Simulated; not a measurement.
# B4P2Ag10, r2SCAN: a self-consistent calculation at fixed positions

Program: an electronic-structure code (development build), plane waves with its own PAW datasets. The cell is a known structure type with other elements put in, at an estimated volume. It was generated, and needn't be a real material.

## Input

Lengths are in Å, energies in eV and positions fractional. Keys for the starting density, mixing and convergence are left out.

```yaml
crystal:
  lattice:
    - [0.0, 6.238597, 0.0]
    - [6.238597, 0.0, 0.0]
    - [3.119299, 3.119299, -5.878985]
  atoms:
    - { symbol: B, position: [0.875, 0.375, 0.0] }
    - { symbol: B, position: [0.375, 0.125, 0.0] }
    - { symbol: B, position: [0.125, 0.625, 0.0] }
    - { symbol: B, position: [0.625, 0.875, 0.0] }
    - { symbol: P, position: [0.25, 0.25, 0.5] }
    - { symbol: P, position: [0.75, 0.75, 0.5] }
    - { symbol: Ag, position: [0.0, 0.0, 0.0] }
    - { symbol: Ag, position: [0.5, 0.5, 0.0] }
    - { symbol: Ag, position: [0.809, 0.309, 0.72] }
    - { symbol: Ag, position: [0.309, 0.471, 0.72] }
    - { symbol: Ag, position: [0.471, 0.971, 0.72] }
    - { symbol: Ag, position: [0.971, 0.809, 0.72] }
    - { symbol: Ag, position: [0.691, 0.529, 0.28] }
    - { symbol: Ag, position: [0.191, 0.691, 0.28] }
    - { symbol: Ag, position: [0.029, 0.191, 0.28] }
    - { symbol: Ag, position: [0.529, 0.029, 0.28] }
kpoints:
  mp_grid: { grid: [3, 3, 3], shift: [0.0, 0.0, 0.5] }
magnetization:
  spin_polarized: false
scf:
  occupations: { method: fermi_dirac }
  lower_state_search: "off"
hamiltonian:
  pseudopotentials: { kind: paw }
  xc: r2scan
basis:
  ecutwfc: 500
```

## Result

- Free energy: -78173.4955 eV per cell, -4885.8435 eV per atom (its zero depends on the PAW datasets)
- Energy extrapolated to zero smearing: -78173.4105 eV per cell
- Valence electrons: 212
- k-points at the start of the run: 6
- Spin: not polarised

Electrons near each atom are the smooth valence density's integral over a sphere (radii in Å: B 1.15, P 1.39, Ag 1.40). The spheres may overlap, only waves up to 11 Å⁻¹ are summed, and the values aren't ionic charges.

| Atom | Electrons |
|---|---|
| B 1 | 2.51 |
| B 2 | 2.51 |
| B 3 | 2.51 |
| B 4 | 2.51 |
| P 5 | 4.57 |
| P 6 | 4.57 |
| Ag 7 | 18.27 |
| Ag 8 | 18.27 |
| Ag 9 | 18.18 |
| Ag 10 | 18.18 |
| Ag 11 | 18.18 |
| Ag 12 | 18.18 |
| Ag 13 | 18.18 |
| Ag 14 | 18.18 |
| Ag 15 | 18.18 |
| Ag 16 | 18.18 |

Long-wave Fourier components of the smooth valence density, as its integral over the cell times exp(-iG·r), in electrons:

| h k l | d, Å | Re | Im |
|---|---|---|---|
| 0 0 1 | 5.879 | 10.5 | 0.00 |
| 1 -1 0 | 4.411 | 3.66 | 0.00 |
| 1 1 1 | 4.411 | 3.66 | 0.00 |
| 1 -1 1 | 3.529 | 24.8 | 0.00 |
| 1 -1 -1 | 3.529 | 24.8 | 0.00 |
| 1 1 0 | 3.529 | 24.8 | 0.00 |
| 1 1 2 | 3.529 | 24.8 | 0.00 |
| 0 2 1 | 3.119 | -24.8 | 0.00 |
| 2 0 1 | 3.119 | -24.8 | 0.00 |
| 0 0 2 | 2.939 | -59.3 | 0.00 |
| 0 2 0 | 2.756 | 30.0 | 0.00 |
| 0 2 2 | 2.756 | 30.0 | 0.00 |
| 2 0 0 | 2.756 | 30.0 | 0.00 |
| 2 0 2 | 2.756 | 30.0 | 0.00 |

This state isn't known to be the ground state.
